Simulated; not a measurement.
# Cu2P2Na4, r2SCANh: a self-consistent calculation at fixed positions

Program: an electronic-structure code (development build), plane waves with its own PAW datasets. The cell matches entry 7221368 of the Crystallography Open Database, at 1.020 times its volume per atom.

## Input

Lengths are in Å, energies in eV and positions fractional. Keys for the starting density, mixing and convergence are left out.

```yaml
crystal:
  lattice:
    - [4.363886, 3.513255, 0.0]
    - [4.363886, -3.513255, 0.0]
    - [0.0, 0.0, -5.335316]
  atoms:
    - { symbol: Cu, position: [0.5, 0.5, 0.0] }
    - { symbol: Cu, position: [0.5, 0.5, 0.5] }
    - { symbol: P, position: [0.2405, 0.7595, 0.75] }
    - { symbol: P, position: [0.7595, 0.2405, 0.25] }
    - { symbol: Na, position: [0.6861, 0.9685, 0.75] }
    - { symbol: Na, position: [0.3139, 0.0315, 0.25] }
    - { symbol: Na, position: [0.9685, 0.6861, 0.25] }
    - { symbol: Na, position: [0.0315, 0.3139, 0.75] }
kpoints:
  mp_grid: { grid: [2, 2, 2], shift: [0, 0, 0] }
magnetization:
  spin_polarized: false
scf:
  occupations: { method: fermi_dirac, width: 0.0736 }
hamiltonian:
  pseudopotentials: { kind: paw }
  xc: r2scanh
basis:
  ecutwfc: 500
```

## Result

The hybrid ran on the mesh above. Its free energy and density were then corrected to a 4×4×4 mesh, by adding the change that an r2SCAN run showed between the two meshes.

- Free energy: -20736.6440 eV per cell, -2592.0805 eV per atom (its zero depends on the PAW datasets)
- Valence electrons: 84
- k-points at the start of the run: 6
- Spin: not polarised

Electrons near each atom are the smooth valence density's integral over a sphere (radii in Å: Cu 1.40, P 1.39, Na 1.40). The spheres may overlap, only waves up to 11 Å⁻¹ are summed, and the values aren't ionic charges.

| Atom | Electrons |
|---|---|
| Cu 1 | 18.68 |
| Cu 2 | 18.68 |
| P 3 | 4.56 |
| P 4 | 4.56 |
| Na 5 | 8.26 |
| Na 6 | 8.26 |
| Na 7 | 8.26 |
| Na 8 | 8.26 |

Long-wave Fourier components of the smooth valence density, as its integral over the cell times exp(-iG·r), in electrons:

| h k l | d, Å | Re | Im |
|---|---|---|---|
| 0 1 0 | 5.473 | -24.9 | 0.00 |
| 1 0 0 | 5.473 | -24.9 | 0.00 |
| 1 1 0 | 4.364 | 22.8 | 0.00 |
| 0 1 1 | 3.821 | 4.88 | 0.00 |
| 0 1 -1 | 3.821 | -4.88 | 0.00 |
| 1 0 1 | 3.821 | -4.88 | 0.00 |
| 1 0 -1 | 3.821 | 4.88 | 0.00 |
| 1 -1 0 | 3.513 | 20.3 | 0.00 |
| 1 -1 1 | 2.934 | -25.4 | 0.00 |
| 1 -1 -1 | 2.934 | 25.4 | 0.00 |
| 0 2 0 | 2.737 | 28.1 | 0.00 |
| 2 0 0 | 2.737 | 28.1 | 0.00 |
| 1 2 0 | 2.688 | -43.4 | 0.00 |
| 2 1 0 | 2.688 | -43.4 | 0.00 |

This state isn't known to be the ground state.
